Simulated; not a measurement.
# OsDyCa2, PBE: a self-consistent calculation at fixed positions

Program: an electronic-structure code (development build), plane waves with its own PAW datasets. The cell is a known structure type with other elements put in, then strained and with its atoms displaced. It was generated, and needn't be a real material.

## Input

Lengths are in Å, energies in eV and positions fractional. Keys for the starting density, mixing and convergence are left out.

```yaml
crystal:
  lattice:
    - [2.102667, 3.598702, -0.096818]
    - [-2.045705, 3.565815, -0.074104]
    - [-2.103074, 1.010888, 6.789969]
  atoms:
    - { symbol: Os, position: [0.55574, 0.972067, 0.502998] }
    - { symbol: Dy, position: [0.958761, 0.021498, 0.003578] }
    - { symbol: Ca, position: [0.272124, 0.547057, 0.739019] }
    - { symbol: Ca, position: [0.788608, 0.400778, 0.302263] }
kpoints:
  mp_grid: { grid: [5, 5, 3], shift: [0.0, 0.5, 0.5] }
magnetization:
  spin_polarized: false
scf:
  occupations: { method: fermi_dirac }
  lower_state_search: "off"
hamiltonian:
  pseudopotentials: { kind: paw }
  xc: pbe
basis:
  ecutwfc: 420
```

## Result

- Free energy: -25615.8921 eV per cell, -6403.9730 eV per atom (its zero depends on the PAW datasets)
- Energy extrapolated to zero smearing: -25615.4481 eV per cell
- Valence electrons: 56
- k-points at the start of the run: 38
- Spin: not polarised

Electrons near each atom are the smooth valence density's integral over a sphere (radii in Å: Os 1.40, Dy 1.40, Ca 1.40). The spheres may overlap, only waves up to 11 Å⁻¹ are summed, and the values aren't ionic charges.

| Atom | Electrons |
|---|---|
| Os 1 | 14.72 |
| Dy 2 | 17.99 |
| Ca 3 | 8.76 |
| Ca 4 | 8.82 |

Long-wave Fourier components of the smooth valence density, as its integral over the cell times exp(-iG·r), in electrons:

| h k l | d, Å | Re | Im |
|---|---|---|---|
| 0 0 1 | 6.801 | 0.09 | 0.31 |
| 1 1 0 | 3.554 | 8.54 | 3.47 |
| 1 0 0 | 3.537 | 4.17 | 7.19 |
| 0 1 1 | 3.503 | 0.02 | -3.96 |
| 1 0 -1 | 3.442 | 10.7 | 1.24 |
| 0 0 2 | 3.401 | 12.9 | 1.94 |
| 0 1 0 | 3.381 | 12.7 | -1.88 |
| 1 1 1 | 3.327 | 11.5 | 1.31 |
| 1 1 -1 | 2.998 | 30.6 | 1.35 |
| 1 0 1 | 2.903 | 30.1 | -3.60 |
| 0 1 2 | 2.902 | 31.7 | -2.03 |
| 1 0 -2 | 2.751 | 7.15 | 6.34 |
| 0 1 -1 | 2.705 | 9.86 | -1.07 |
| 1 1 2 | 2.628 | 3.85 | 2.60 |

This state isn't known to be the ground state.
